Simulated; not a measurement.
# Sn2N4Se4C4, a composed functional: a self-consistent calculation at fixed positions

Program: an electronic-structure code (development build), plane waves with its own PAW datasets. The cell is a known structure type with other elements put in, then strained and with its atoms displaced. It was generated, and needn't be a real material.

## Input

Lengths are in Å, energies in eV and positions fractional. Keys for the starting density, mixing and convergence are left out.

```yaml
crystal:
  lattice:
    - [5.849847, 0.008467, 0.031836]
    - [-0.288006, 5.060009, -0.020187]
    - [2.007198, 1.3415, 10.29292]
  atoms:
    - { symbol: Sn, position: [0.184675, 0.186374, 0.256838] }
    - { symbol: Sn, position: [0.79291, 0.826446, 0.747384] }
    - { symbol: "N", position: [0.782348, 0.118244, 0.897054] }
    - { symbol: "N", position: [0.217754, 0.944867, 0.102611] }
    - { symbol: "N", position: [0.416887, 0.859298, 0.341658] }
    - { symbol: "N", position: [0.59945, 0.131869, 0.654264] }
    - { symbol: Se, position: [0.827099, 0.731707, 0.418235] }
    - { symbol: Se, position: [0.133887, 0.249528, 0.590704] }
    - { symbol: C, position: [0.602487, 0.809717, 0.372314] }
    - { symbol: C, position: [0.388393, 0.202388, 0.635896] }
    - { symbol: C, position: [0.73483, 0.222338, 0.005927] }
    - { symbol: C, position: [0.256367, 0.787534, 0.003908] }
    - { symbol: Se, position: [0.720253, 0.380301, 0.11898] }
    - { symbol: Se, position: [0.301186, 0.639681, 0.871398] }
kpoints:
  mp_grid: { grid: [3, 4, 2], shift: [0.0, 0.0, 0.5] }
magnetization:
  spin_polarized: false
scf:
  occupations: { method: fermi_dirac }
  lower_state_search: "off"
hamiltonian:
  pseudopotentials: { kind: paw }
  xc: { exchange: r2scan, correlation: pbe }
basis:
  ecutwfc: 500
```

## Result

- Free energy: -36522.9431 eV per cell, -2608.7816 eV per atom (its zero depends on the PAW datasets)
- Energy extrapolated to zero smearing: -36522.9430 eV per cell
- Valence electrons: 128
- k-points at the start of the run: 12
- Spin: not polarised

Electrons near each atom are the smooth valence density's integral over a sphere (radii in Å: Sn 1.40, N 1.02, Se 1.40, C 1.06). The spheres may overlap, only waves up to 11 Å⁻¹ are summed, and the values aren't ionic charges.

| Atom | Electrons |
|---|---|
| Sn 1 | 11.97 |
| Sn 2 | 11.99 |
| N 3 | 5.09 |
| N 4 | 4.99 |
| N 5 | 5.24 |
| N 6 | 5.01 |
| Se 7 | 15.79 |
| Se 8 | 15.47 |
| C 9 | 5.04 |
| C 10 | 4.31 |
| C 11 | 4.90 |
| C 12 | 4.27 |
| Se 13 | 15.87 |
| Se 14 | 15.52 |

Long-wave Fourier components of the smooth valence density, as its integral over the cell times exp(-iG·r), in electrons:

| h k l | d, Å | Re | Im |
|---|---|---|---|
| 0 0 1 | 10.287 | -0.38 | 1.24 |
| 1 0 0 | 5.719 | 5.18 | 3.31 |
| 1 0 1 | 5.495 | -7.11 | -1.82 |
| 0 0 2 | 5.143 | -3.91 | -0.44 |
| 0 1 0 | 5.021 | 5.63 | -0.72 |
| 0 1 1 | 4.753 | -16.4 | 0.42 |
| 1 0 -1 | 4.616 | -12.8 | -0.31 |
| 0 1 -1 | 4.304 | -2.79 | -2.42 |
| 1 0 2 | 4.281 | 3.33 | -1.30 |
| 1 -1 0 | 3.931 | 11.5 | 3.30 |
| 0 1 2 | 3.842 | -53.8 | -0.73 |
| 1 -1 1 | 3.724 | -53.4 | -3.41 |
| 1 1 1 | 3.690 | 19.5 | 2.50 |
| 1 1 0 | 3.633 | -7.89 | -7.89 |

This state isn't known to be the ground state.
